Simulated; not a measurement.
# Te4K4Mn2, PBE: a self-consistent calculation at fixed positions

Program: an electronic-structure code (development build), plane waves with its own PAW datasets. The cell matches entry 1539897 of the Crystallography Open Database, at 0.993 times its volume per atom.

## Input

Lengths are in Å, energies in eV and positions fractional. Keys for the starting density, mixing and convergence are left out.

```yaml
crystal:
  lattice:
    - [0.0, 0.0, 6.855665]
    - [7.459139, 0.0, 0.0]
    - [3.72957, 7.034712, -3.427833]
  atoms:
    - { symbol: Te, position: [0.8911, 0.31, 0.7822] }
    - { symbol: Te, position: [0.1089, 0.69, 0.2178] }
    - { symbol: Te, position: [0.6089, 0.0922, 0.2178] }
    - { symbol: Te, position: [0.3911, 0.9078, 0.7822] }
    - { symbol: K, position: [0.1445, 0.1835, 0.289] }
    - { symbol: K, position: [0.8555, 0.8165, 0.711] }
    - { symbol: K, position: [0.3555, 0.4725, 0.711] }
    - { symbol: K, position: [0.6445, 0.5275, 0.289] }
    - { symbol: Mn, position: [0.25, 0.0, 0.0] }
    - { symbol: Mn, position: [0.75, 0.0, 1.0] }
kpoints:
  mp_grid: { grid: [3, 3, 3], shift: [0.0, 0.0, 0.0] }
magnetization:
  spin_polarized: false
scf:
  occupations: { method: fermi_dirac }
  lower_state_search: "off"
hamiltonian:
  pseudopotentials: { kind: paw }
  xc: pbe
basis:
  ecutwfc: 420
```

## Result

- Free energy: -41872.0601 eV per cell, -4187.2060 eV per atom (its zero depends on the PAW datasets)
- Energy extrapolated to zero smearing: -41871.8133 eV per cell
- Valence electrons: 130
- k-points at the start of the run: 8
- Spin: not polarised

Electrons near each atom are the smooth valence density's integral over a sphere (radii in Å: Te 1.40, K 1.40, Mn 1.40). The spheres may overlap, only waves up to 11 Å⁻¹ are summed, and the values aren't ionic charges.

| Atom | Electrons |
|---|---|
| Te 1 | 14.14 |
| Te 2 | 14.14 |
| Te 3 | 14.14 |
| Te 4 | 14.14 |
| K 5 | 7.83 |
| K 6 | 7.83 |
| K 7 | 7.83 |
| K 8 | 7.83 |
| Mn 9 | 14.13 |
| Mn 10 | 14.13 |

Long-wave Fourier components of the smooth valence density, as its integral over the cell times exp(-iG·r), in electrons:

| h k l | d, Å | Re | Im |
|---|---|---|---|
| 0 0 1 | 7.035 | 31.9 | 0.00 |
| 0 1 1 | 6.590 | 31.9 | 0.00 |
| 0 1 0 | 6.590 | 31.9 | 0.00 |
| 1 1 1 | 4.101 | 22.5 | 0.00 |
| 1 -1 0 | 4.101 | -22.5 | 0.00 |
| 1 -1 -2 | 4.101 | 22.5 | 0.00 |
| 1 1 -1 | 4.101 | -22.5 | 0.00 |
| 0 1 2 | 3.970 | 27.8 | 0.00 |
| 0 1 -1 | 3.970 | 27.8 | 0.00 |
| 0 2 1 | 3.730 | -26.5 | 0.00 |
| 0 0 2 | 3.517 | -36.9 | 0.00 |
| 2 0 -1 | 3.428 | 42.0 | 0.00 |
| 0 2 2 | 3.295 | 18.0 | 0.00 |
| 0 2 0 | 3.295 | 18.0 | 0.00 |

This state isn't known to be the ground state.
